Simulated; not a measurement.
# Cr2F8Sr2, r2SCAN: a self-consistent calculation at fixed positions

Program: an electronic-structure code (development build), plane waves with its own PAW datasets. The cell is strained, with displaced atoms. It was generated, and needn't be a real material.

## Input

Lengths are in Å, energies in eV and positions fractional. Keys for the starting density, mixing and convergence are left out.

```yaml
crystal:
  lattice:
    - [-0.005914, 5.616584, -0.017385]
    - [5.603589, -0.005914, 0.003228]
    - [2.795731, 2.822067, -5.291952]
  atoms:
    - { symbol: Cr, position: [0.493817, 0.996034, 0.996457] }
    - { symbol: Cr, position: [0.99262, 0.500412, 0.003913] }
    - { symbol: F, position: [0.79788, 0.295395, 0.755446] }
    - { symbol: F, position: [0.300661, 0.451641, 0.753773] }
    - { symbol: F, position: [0.464491, 0.945466, 0.748249] }
    - { symbol: F, position: [0.941789, 0.79713, 0.748533] }
    - { symbol: F, position: [0.68934, 0.550234, 0.24579] }
    - { symbol: F, position: [0.199017, 0.689642, 0.248024] }
    - { symbol: F, position: [0.067387, 0.205777, 0.238292] }
    - { symbol: F, position: [0.556647, 0.054894, 0.25332] }
    - { symbol: Sr, position: [0.261823, 0.239915, 0.490739] }
    - { symbol: Sr, position: [0.760231, 0.750635, 0.498706] }
kpoints:
  mp_grid: { grid: [4, 4, 4], shift: [0.0, 0.5, 0.0] }
magnetization:
  spin_polarized: false
scf:
  occupations: { method: fermi_dirac }
  lower_state_search: "off"
hamiltonian:
  pseudopotentials: { kind: paw }
  xc: r2scan
basis:
  ecutwfc: 500
```

## Result

- Free energy: -20364.8637 eV per cell, -1697.0720 eV per atom (its zero depends on the PAW datasets)
- Energy extrapolated to zero smearing: -20364.7910 eV per cell
- Valence electrons: 104
- k-points at the start of the run: 32
- Spin: not polarised

Electrons near each atom are the smooth valence density's integral over a sphere (radii in Å: Cr 1.40, F 0.96, Sr 1.40). The spheres may overlap, only waves up to 11 Å⁻¹ are summed, and the values aren't ionic charges.

| Atom | Electrons |
|---|---|
| Cr 1 | 13.75 |
| Cr 2 | 13.74 |
| F 3 | 6.77 |
| F 4 | 6.77 |
| F 5 | 6.80 |
| F 6 | 6.78 |
| F 7 | 6.79 |
| F 8 | 6.78 |
| F 9 | 6.78 |
| F 10 | 6.77 |
| Sr 11 | 8.10 |
| Sr 12 | 8.09 |

Long-wave Fourier components of the smooth valence density, as its integral over the cell times exp(-iG·r), in electrons:

| h k l | d, Å | Re | Im |
|---|---|---|---|
| 0 0 1 | 5.285 | 10.0 | -0.49 |
| 1 0 1 | 4.973 | -1.15 | -0.36 |
| 0 1 0 | 4.953 | -0.23 | 0.15 |
| 0 1 1 | 4.949 | -1.91 | 0.84 |
| 1 0 0 | 4.947 | -0.99 | 0.47 |
| 1 -1 0 | 3.971 | -18.6 | -0.48 |
| 1 1 1 | 3.963 | -18.8 | -1.75 |
| 1 -1 1 | 3.183 | -29.5 | -0.04 |
| 1 1 2 | 3.176 | -29.5 | -2.29 |
| 1 -1 -1 | 3.167 | -28.2 | 1.47 |
| 1 1 0 | 3.165 | -30.0 | 0.57 |
| 1 0 2 | 2.993 | 0.92 | -2.01 |
| 0 1 -1 | 2.984 | 0.03 | -1.28 |
| 0 1 2 | 2.981 | 1.47 | 1.13 |

This state isn't known to be the ground state.
